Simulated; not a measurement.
# F4P2N2, PBE: a self-consistent calculation at fixed positions

Program: an electronic-structure code (development build), plane waves with its own PAW datasets. The cell is strained, with displaced atoms. It was generated, and needn't be a real material.

## Input

Lengths are in Å, energies in eV and positions fractional. Keys for the starting density, mixing and convergence are left out.

```yaml
crystal:
  lattice:
    - [4.27752, 2.593217, -0.016202]
    - [4.2894, -2.612406, -0.002341]
    - [0.01037, 0.012521, -4.744357]
  atoms:
    - { symbol: F, position: [0.427244, 0.812542, 0.929174] }
    - { symbol: F, position: [0.575913, 0.181403, 0.433579] }
    - { symbol: F, position: [0.177489, 0.570163, 0.939387] }
    - { symbol: F, position: [0.821046, 0.426471, 0.444696] }
    - { symbol: P, position: [0.123892, 0.873614, 0.003211] }
    - { symbol: P, position: [0.870763, 0.119745, 0.508426] }
    - { symbol: "N", position: [0.917625, 0.087659, 0.787927] }
    - { symbol: "N", position: [0.067526, 0.919248, 0.300509] }
kpoints:
  mp_grid: { grid: [4, 4, 4], shift: [0.5, 0.5, 0.5] }
magnetization:
  spin_polarized: false
scf:
  occupations: { method: fermi_dirac, width: 0.0143 }
  lower_state_search: "off"
hamiltonian:
  pseudopotentials: { kind: paw }
  xc: pbe
basis:
  ecutwfc: 420
```

## Result

- Free energy: -5510.9414 eV per cell, -688.8677 eV per atom (its zero depends on the PAW datasets)
- Energy extrapolated to zero smearing: -5510.9414 eV per cell
- Valence electrons: 48
- k-points at the start of the run: 32
- Spin: not polarised

Electrons near each atom are the smooth valence density's integral over a sphere (radii in Å: F 0.96, P 1.39, N 1.02). The spheres may overlap, only waves up to 11 Å⁻¹ are summed, and the values aren't ionic charges.

| Atom | Electrons |
|---|---|
| F 1 | 6.95 |
| F 2 | 7.00 |
| F 3 | 6.95 |
| F 4 | 6.94 |
| P 5 | 11.60 |
| P 6 | 12.53 |
| N 7 | 5.90 |
| N 8 | 5.87 |

Long-wave Fourier components of the smooth valence density, as its integral over the cell times exp(-iG·r), in electrons:

| h k l | d, Å | Re | Im |
|---|---|---|---|
| 0 0 1 | 4.744 | -0.55 | 0.54 |
| 0 1 0 | 4.458 | 5.31 | -0.14 |
| 1 0 0 | 4.440 | 6.03 | 0.61 |
| 1 1 0 | 4.283 | 14.7 | 0.40 |
| 1 0 1 | 3.253 | 2.03 | -15.8 |
| 0 1 -1 | 3.252 | 1.71 | 15.6 |
| 0 1 1 | 3.245 | -2.77 | 15.2 |
| 1 0 -1 | 3.231 | -2.55 | -15.5 |
| 1 1 1 | 3.186 | 0.72 | 0.28 |
| 1 1 -1 | 3.172 | -1.46 | -0.02 |
| 1 -1 0 | 2.603 | -12.1 | 0.53 |
| 1 2 0 | 2.508 | 11.6 | 0.26 |
| 2 1 0 | 2.499 | 11.0 | 0.68 |
| 0 0 2 | 2.372 | 9.64 | 16.2 |

This state isn't known to be the ground state.
